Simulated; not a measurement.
# Cu4Pr4S8, PBE: a self-consistent calculation at fixed positions

Program: an electronic-structure code (development build), plane waves with its own PAW datasets. The cell is a known structure type with other elements put in, at an estimated volume. It was generated, and needn't be a real material.

## Input

Lengths are in Å, energies in eV and positions fractional. Keys for the starting density, mixing and convergence are left out.

```yaml
crystal:
  lattice:
    - [6.644793, 0.0, 0.0]
    - [0.0, 7.399639, 0.0]
    - [-0.880667, 0.0, 7.014496]
  atoms:
    - { symbol: Cu, position: [0.07, 0.66155, 0.04945], spin: 1.0 }
    - { symbol: Cu, position: [0.93, 0.16155, 0.45055], spin: 1.0 }
    - { symbol: Cu, position: [0.93, 0.33845, 0.95055], spin: 1.0 }
    - { symbol: Cu, position: [0.07, 0.83845, 0.54945], spin: 1.0 }
    - { symbol: Pr, position: [0.30684, 0.04823, 0.19759], spin: 2.0 }
    - { symbol: Pr, position: [0.69316, 0.54823, 0.30241], spin: 2.0 }
    - { symbol: Pr, position: [0.69316, 0.95177, 0.80241], spin: 2.0 }
    - { symbol: Pr, position: [0.30684, 0.45177, 0.69759], spin: 2.0 }
    - { symbol: S, position: [0.09977, 0.39107, 0.28075] }
    - { symbol: S, position: [0.90023, 0.89107, 0.21925] }
    - { symbol: S, position: [0.90023, 0.60893, 0.71925] }
    - { symbol: S, position: [0.09977, 0.10893, 0.78075] }
    - { symbol: S, position: [0.58173, 0.27585, 0.00026] }
    - { symbol: S, position: [0.41827, 0.77585, 0.49974] }
    - { symbol: S, position: [0.41827, 0.72415, 0.99974] }
    - { symbol: S, position: [0.58173, 0.22415, 0.50026] }
kpoints:
  mp_grid: { grid: [3, 3, 3], shift: [0.5, 0.0, 0.5] }
magnetization:
  spin_polarized: true
scf:
  occupations: { method: fermi_dirac }
hamiltonian:
  pseudopotentials: { kind: paw }
  xc: pbe
basis:
  ecutwfc: 420
```

## Result

- Free energy: -61477.2697 eV per cell, -3842.3294 eV per atom (its zero depends on the PAW datasets)
- Energy extrapolated to zero smearing: -61476.9078 eV per cell
- Valence electrons: 176
- k-points at the start of the run: 10
- Spin: collinear
- Total spin moment of the cell: about 8.0 μB

Electrons near each atom are the smooth valence density's integral over a sphere (radii in Å: Cu 1.40, Pr 1.40, S 1.32). The spheres may overlap, only waves up to 11 Å⁻¹ are summed, and the values aren't ionic charges. The spin moments are the program's own, from other spheres that don't overlap.

| Atom | Electrons | Spin moment, μB |
|---|---|---|
| Cu 1 | 18.45 | -0.03 |
| Cu 2 | 18.45 | -0.03 |
| Cu 3 | 18.45 | -0.03 |
| Cu 4 | 18.45 | -0.03 |
| Pr 5 | 10.33 | 2.04 |
| Pr 6 | 10.33 | 2.04 |
| Pr 7 | 10.33 | 2.04 |
| Pr 8 | 10.33 | 2.04 |
| S 9 | 5.34 | -0.03 |
| S 10 | 5.34 | -0.03 |
| S 11 | 5.34 | -0.03 |
| S 12 | 5.34 | -0.03 |
| S 13 | 5.36 | -0.04 |
| S 14 | 5.36 | -0.04 |
| S 15 | 5.36 | -0.04 |
| S 16 | 5.36 | -0.04 |

Long-wave Fourier components of the smooth valence density, as its integral over the cell times exp(-iG·r), in electrons:

| h k l | d, Å | Re | Im |
|---|---|---|---|
| 1 0 0 | 6.593 | 48.4 | 0.00 |
| 0 1 1 | 5.091 | -23.2 | 0.00 |
| 0 1 -1 | 5.091 | -23.2 | 0.00 |
| 1 1 0 | 4.923 | 16.7 | 0.00 |
| 1 -1 0 | 4.923 | -16.7 | 0.00 |
| 1 1 -1 | 4.218 | -13.3 | 0.00 |
| 1 -1 -1 | 4.218 | -13.3 | 0.00 |
| 1 1 1 | 3.864 | -42.7 | 0.00 |
| 1 -1 1 | 3.864 | -42.7 | 0.00 |
| 0 2 0 | 3.700 | -15.2 | 0.00 |
| 0 0 2 | 3.507 | 29.9 | 0.00 |
| 2 0 0 | 3.296 | 29.8 | 0.00 |
| 0 2 1 | 3.272 | -18.4 | 0.00 |
| 0 2 -1 | 3.272 | 18.4 | 0.00 |

This state isn't known to be the ground state. An open f shell has many self-consistent states, and a run often ends in a higher one.
